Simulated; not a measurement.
# Ba2Ru2F8, r2SCAN: a self-consistent calculation at fixed positions

Program: an electronic-structure code (development build), plane waves with its own PAW datasets. The cell is a known structure type with other elements put in, at an estimated volume. It was generated, and needn't be a real material.

## Input

Lengths are in Å, energies in eV and positions fractional. Keys for the starting density, mixing and convergence are left out.

```yaml
crystal:
  lattice:
    - [4.034366, 0.0, 0.0]
    - [2.017183, -7.091702, 0.0]
    - [0.0, 0.0, -5.692714]
  atoms:
    - { symbol: Ba, position: [0.85167, 0.29666, 0.4627] }
    - { symbol: Ba, position: [0.14833, 0.70334, 0.9627] }
    - { symbol: Ru, position: [0.41436, 0.17128, 0.0] }
    - { symbol: Ru, position: [0.58564, 0.82872, 0.5] }
    - { symbol: F, position: [0.30405, 0.3919, 0.195] }
    - { symbol: F, position: [0.69595, 0.6081, 0.695] }
    - { symbol: F, position: [0.33456, 0.33088, 0.7332] }
    - { symbol: F, position: [0.66544, 0.66912, 0.2332] }
    - { symbol: F, position: [0.47498, 0.05004, 0.31] }
    - { symbol: F, position: [0.52502, 0.94996, 0.81] }
    - { symbol: F, position: [0.9213, 0.1574, 0.0083] }
    - { symbol: F, position: [0.0787, 0.8426, 0.5083] }
kpoints:
  mp_grid: { grid: [5, 3, 3], shift: [0.5, 0.0, 0.0] }
magnetization:
  spin_polarized: false
scf:
  occupations: { method: fermi_dirac, width: 0.0182 }
  lower_state_search: "off"
hamiltonian:
  pseudopotentials: { kind: paw }
  xc: r2scan
basis:
  ecutwfc: 500
```

## Result

- Free energy: -30195.8055 eV per cell, -2516.3171 eV per atom (its zero depends on the PAW datasets)
- Energy extrapolated to zero smearing: -30195.8055 eV per cell
- Valence electrons: 108
- k-points at the start of the run: 16
- Spin: not polarised

Electrons near each atom are the smooth valence density's integral over a sphere (radii in Å: Ba 1.40, Ru 1.40, F 0.96). The spheres may overlap, only waves up to 11 Å⁻¹ are summed, and the values aren't ionic charges.

| Atom | Electrons |
|---|---|
| Ba 1 | 7.38 |
| Ba 2 | 7.38 |
| Ru 3 | 16.07 |
| Ru 4 | 16.07 |
| F 5 | 6.84 |
| F 6 | 6.84 |
| F 7 | 6.84 |
| F 8 | 6.84 |
| F 9 | 6.88 |
| F 10 | 6.88 |
| F 11 | 6.80 |
| F 12 | 6.80 |

Long-wave Fourier components of the smooth valence density, as its integral over the cell times exp(-iG·r), in electrons:

| h k l | d, Å | Re | Im |
|---|---|---|---|
| 0 1 0 | 7.092 | 12.3 | 0.00 |
| 0 1 1 | 4.439 | -3.27 | -21.7 |
| 0 1 -1 | 4.439 | 3.27 | -21.7 |
| 1 0 0 | 3.880 | -25.5 | 0.00 |
| 1 1 0 | 3.880 | -25.5 | 0.00 |
| 0 2 0 | 3.546 | -18.4 | 0.00 |
| 1 0 1 | 3.206 | -0.27 | -13.1 |
| 1 0 -1 | 3.206 | 0.27 | -13.1 |
| 1 1 1 | 3.206 | 0.27 | 13.1 |
| 1 1 -1 | 3.206 | -0.27 | 13.1 |
| 1 2 0 | 3.069 | 5.85 | 0.00 |
| 1 -1 0 | 3.069 | 5.85 | 0.00 |
| 0 2 1 | 3.010 | -4.89 | -25.0 |
| 0 2 -1 | 3.010 | 4.89 | -25.0 |

This state isn't known to be the ground state.
